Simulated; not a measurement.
# Cd4Y4, r2SCAN: a self-consistent calculation at fixed positions

Program: an electronic-structure code (development build), plane waves with its own PAW datasets. The cell is a slab in vacuum. It was generated, and needn't be a real material.

## Input

Lengths are in Å, energies in eV and positions fractional. Keys for the starting density, mixing and convergence are left out.

```yaml
crystal:
  lattice:
    - [3.808857, 0.0, 0.0]
    - [-0.035423, -8.461118, 0.0]
    - [0.0, 0.0, 23.2242427]
  atoms:
    - { symbol: Cd, position: [0.02469, 0.909378, 0.36599686] }
    - { symbol: Cd, position: [0.979012, 0.50806, 0.43781933] }
    - { symbol: Cd, position: [0.985491, 0.092171, 0.52555397] }
    - { symbol: Cd, position: [0.000829, 0.68338, 0.58661892] }
    - { symbol: "Y", position: [0.477714, 0.203921, 0.40607336] }
    - { symbol: "Y", position: [0.475966, 0.815894, 0.48446379] }
    - { symbol: "Y", position: [0.453351, 0.399313, 0.55607004] }
    - { symbol: "Y", position: [0.52004, 0.983852, 0.63400314] }
kpoints:
  mp_grid: { grid: [5, 2, 1], shift: [0.0, 0.0, 0.0] }
magnetization:
  spin_polarized: false
scf:
  occupations: { method: methfessel_paxton, width: 0.0149 }
  lower_state_search: "off"
hamiltonian:
  pseudopotentials: { kind: paw }
  xc: r2scan
efield:
  axis: 3
  dipole_correction: true
basis:
  ecutwfc: 500
```

## Result

- Free energy: -48509.2945 eV per cell, -6063.6618 eV per atom (its zero depends on the PAW datasets)
- Energy extrapolated to zero smearing: -48509.2945 eV per cell
- Valence electrons: 124
- k-points at the start of the run: 6
- Spin: not polarised

Electrons near each atom are the smooth valence density's integral over a sphere (radii in Å: Cd 1.40, Y 1.40). The spheres may overlap, only waves up to 11 Å⁻¹ are summed, and the values aren't ionic charges.

| Atom | Electrons |
|---|---|
| Cd 1 | 18.64 |
| Cd 2 | 18.70 |
| Cd 3 | 18.80 |
| Cd 4 | 18.78 |
| Y 5 | 8.67 |
| Y 6 | 8.72 |
| Y 7 | 8.67 |
| Y 8 | 8.65 |

Long-wave Fourier components of the smooth valence density, as the integral over the cell of the density times exp(-iG·r), in electrons:

| h k l | d, Å | Re | Im |
|---|---|---|---|
| 0 0 1 | 23.224 | -105 | -4.20 |
| 0 0 2 | 11.612 | 59.8 | 4.21 |
| 0 1 0 | 8.461 | 13.6 | 13.0 |
| 0 1 1 | 7.950 | -9.74 | -12.3 |
| 0 1 -1 | 7.950 | -5.03 | -4.96 |
| 0 0 3 | 7.741 | -11.7 | 1.09 |
| 0 1 2 | 6.838 | -0.41 | 1.48 |
| 0 1 -2 | 6.838 | -10.6 | -4.71 |
| 0 0 4 | 5.806 | -18.1 | -8.75 |
| 0 1 3 | 5.712 | 5.59 | 14.4 |
| 0 1 -3 | 5.712 | 20.0 | 8.17 |
| 0 1 4 | 4.787 | 0.17 | -27.3 |
| 0 1 -4 | 4.787 | -12.3 | -2.39 |
| 0 0 5 | 4.645 | 23.9 | 13.7 |

This state isn't known to be the ground state.
